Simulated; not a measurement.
# PdCs2I5, a composed functional: a self-consistent calculation at fixed positions

Program: an electronic-structure code (development build), plane waves with its own PAW datasets. The cell is a crystal's, with a point defect. It was generated, and needn't be a real material.

## Input

Lengths are in Å, energies in eV and positions fractional. Keys for the starting density, mixing and convergence are left out.

```yaml
crystal:
  lattice:
    - [-0.026765, 5.782001, 5.693904]
    - [5.709231, 0.053063, 5.614077]
    - [5.807377, 5.80032, -0.045083]
  atoms:
    - { symbol: Pd, position: [0.006033, 0.972475, 0.980015] }
    - { symbol: Cs, position: [0.320014, 0.214653, 0.206045] }
    - { symbol: Cs, position: [0.759317, 0.708397, 0.790121] }
    - { symbol: I, position: [0.737048, 0.294964, 0.223998] }
    - { symbol: I, position: [0.220592, 0.766239, 0.249272] }
    - { symbol: I, position: [0.214345, 0.73061, 0.784054] }
    - { symbol: I, position: [0.259939, 0.223835, 0.733495] }
    - { symbol: I, position: [0.755104, 0.755189, 0.248912] }
kpoints:
  mp_grid: { grid: [3, 3, 3], shift: [0.0, 0.5, 0.5] }
magnetization:
  spin_polarized: false
scf:
  occupations: { method: fermi_dirac, width: 0.0145 }
  lower_state_search: "off"
hamiltonian:
  pseudopotentials: { kind: paw }
  xc: { exchange: { pbe: 0.5, rpw86: 0.5 }, correlation: pbe }
basis:
  ecutwfc: 420
```

## Result

- Free energy: -56094.0514 eV per cell, -7011.7564 eV per atom (its zero depends on the PAW datasets)
- Energy extrapolated to zero smearing: -56094.0479 eV per cell
- Valence electrons: 121
- k-points at the start of the run: 14
- Spin: not polarised

Electrons near each atom are the smooth valence density's integral over a sphere (radii in Å: Pd 1.40, Cs 1.40, I 1.40). The spheres may overlap, only waves up to 11 Å⁻¹ are summed, and the values aren't ionic charges.

| Atom | Electrons |
|---|---|
| Pd 1 | 17.12 |
| Cs 2 | 6.67 |
| Cs 3 | 6.68 |
| I 4 | 15.04 |
| I 5 | 15.02 |
| I 6 | 15.10 |
| I 7 | 15.03 |
| I 8 | 15.06 |

Long-wave Fourier components of the smooth valence density, as its integral over the cell times exp(-iG·r), in electrons:

| h k l | d, Å | Re | Im |
|---|---|---|---|
| 0 0 1 | 6.686 | 24.0 | -13.4 |
| 1 0 0 | 6.659 | 18.2 | -14.5 |
| 1 1 1 | 6.616 | 17.7 | -10.8 |
| 0 1 0 | 6.536 | 14.2 | 18.3 |
| 0 1 1 | 5.770 | 17.0 | 6.67 |
| 1 0 1 | 5.764 | 46.8 | 5.56 |
| 1 1 0 | 5.675 | 16.4 | 4.85 |
| 1 1 2 | 4.104 | 8.93 | 6.90 |
| 1 0 -1 | 4.091 | -14.6 | -4.05 |
| 2 1 1 | 4.057 | 9.91 | 1.67 |
| 1 -1 0 | 4.053 | 10.2 | -19.4 |
| 0 1 -1 | 4.032 | 8.27 | 2.52 |
| 1 2 1 | 4.003 | -13.9 | 5.35 |
| 0 1 2 | 3.505 | -1.33 | -7.26 |

This state isn't known to be the ground state.
